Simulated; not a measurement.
# K2F6Co2, HSE06: a self-consistent calculation at fixed positions

Program: an electronic-structure code (development build), plane waves with its own PAW datasets. The cell is a known structure type with other elements put in, at an estimated volume. It was generated, and needn't be a real material.

## Input

Lengths are in Å, energies in eV and positions fractional. Keys for the starting density, mixing and convergence are left out.

```yaml
crystal:
  lattice:
    - [-2.897529, 2.897529, 3.877835]
    - [2.897529, -2.897529, 3.877835]
    - [2.897529, 2.897529, -3.877835]
  atoms:
    - { symbol: K, position: [0.0, 0.0, 0.0] }
    - { symbol: K, position: [0.5, 0.5, 0.0] }
    - { symbol: F, position: [0.72768, 0.22768, 0.95536] }
    - { symbol: F, position: [0.22768, 0.27232, 0.5] }
    - { symbol: F, position: [0.27232, 0.77232, 0.04464] }
    - { symbol: F, position: [0.77232, 0.72768, 0.5] }
    - { symbol: Co, position: [0.5, 0.0, 0.5] }
    - { symbol: Co, position: [0.0, 0.5, 0.5] }
    - { symbol: F, position: [0.75, 0.25, 0.5] }
    - { symbol: F, position: [0.25, 0.75, 0.5] }
kpoints:
  mp_grid: { grid: [2, 2, 3], shift: [0, 0, 0] }
magnetization:
  spin_polarized: false
scf:
  occupations: { method: fermi_dirac }
hamiltonian:
  pseudopotentials: { kind: paw }
  xc: hse06
basis:
  ecutwfc: 420
```

## Result

The hybrid ran on the mesh above. Its free energy and density were then corrected to a 4×4×5 mesh, by adding the change that a PBE run showed between the two meshes.

- Free energy: -18171.5618 eV per cell, -1817.1562 eV per atom (its zero depends on the PAW datasets)
- Valence electrons: 94
- k-points at the start of the run: 6
- Spin: not polarised

Electrons near each atom are the smooth valence density's integral over a sphere (radii in Å: K 1.40, F 0.96, Co 1.39). The spheres may overlap, only waves up to 11 Å⁻¹ are summed, and the values aren't ionic charges.

| Atom | Electrons |
|---|---|
| K 1 | 8.59 |
| K 2 | 8.59 |
| F 3 | 6.87 |
| F 4 | 6.87 |
| F 5 | 6.87 |
| F 6 | 6.87 |
| Co 7 | 17.05 |
| Co 8 | 17.06 |
| F 9 | 6.76 |
| F 10 | 6.76 |

Long-wave Fourier components of the smooth valence density, as the integral over the cell of the density times exp(-iG·r), in electrons:

| h k l | d, Å | Re | Im |
|---|---|---|---|
| 0 0 1 | 4.098 | -28.3 | 0.00 |
| 1 -1 0 | 4.098 | -28.3 | 0.00 |
| 1 1 -1 | 3.878 | 52.4 | 0.00 |
| 1 -1 1 | 2.897 | 24.2 | 0.00 |
| 1 -1 -1 | 2.897 | 24.2 | 0.00 |
| 1 1 0 | 2.817 | -4.19 | 0.00 |
| 0 2 -1 | 2.817 | -4.19 | 0.00 |
| 1 1 -2 | 2.817 | -4.19 | 0.00 |
| 2 0 -1 | 2.817 | -4.19 | 0.00 |
| 0 1 -2 | 2.458 | -5.32 | 0.00 |
| 1 0 1 | 2.458 | -5.32 | 0.00 |
| 1 -2 1 | 2.458 | 5.32 | 0.00 |
| 0 1 1 | 2.458 | 5.32 | 0.00 |
| 1 0 -2 | 2.458 | 5.32 | 0.00 |

This state isn't known to be the ground state. Spin polarisation was switched off, and a magnetic state may lie much lower.
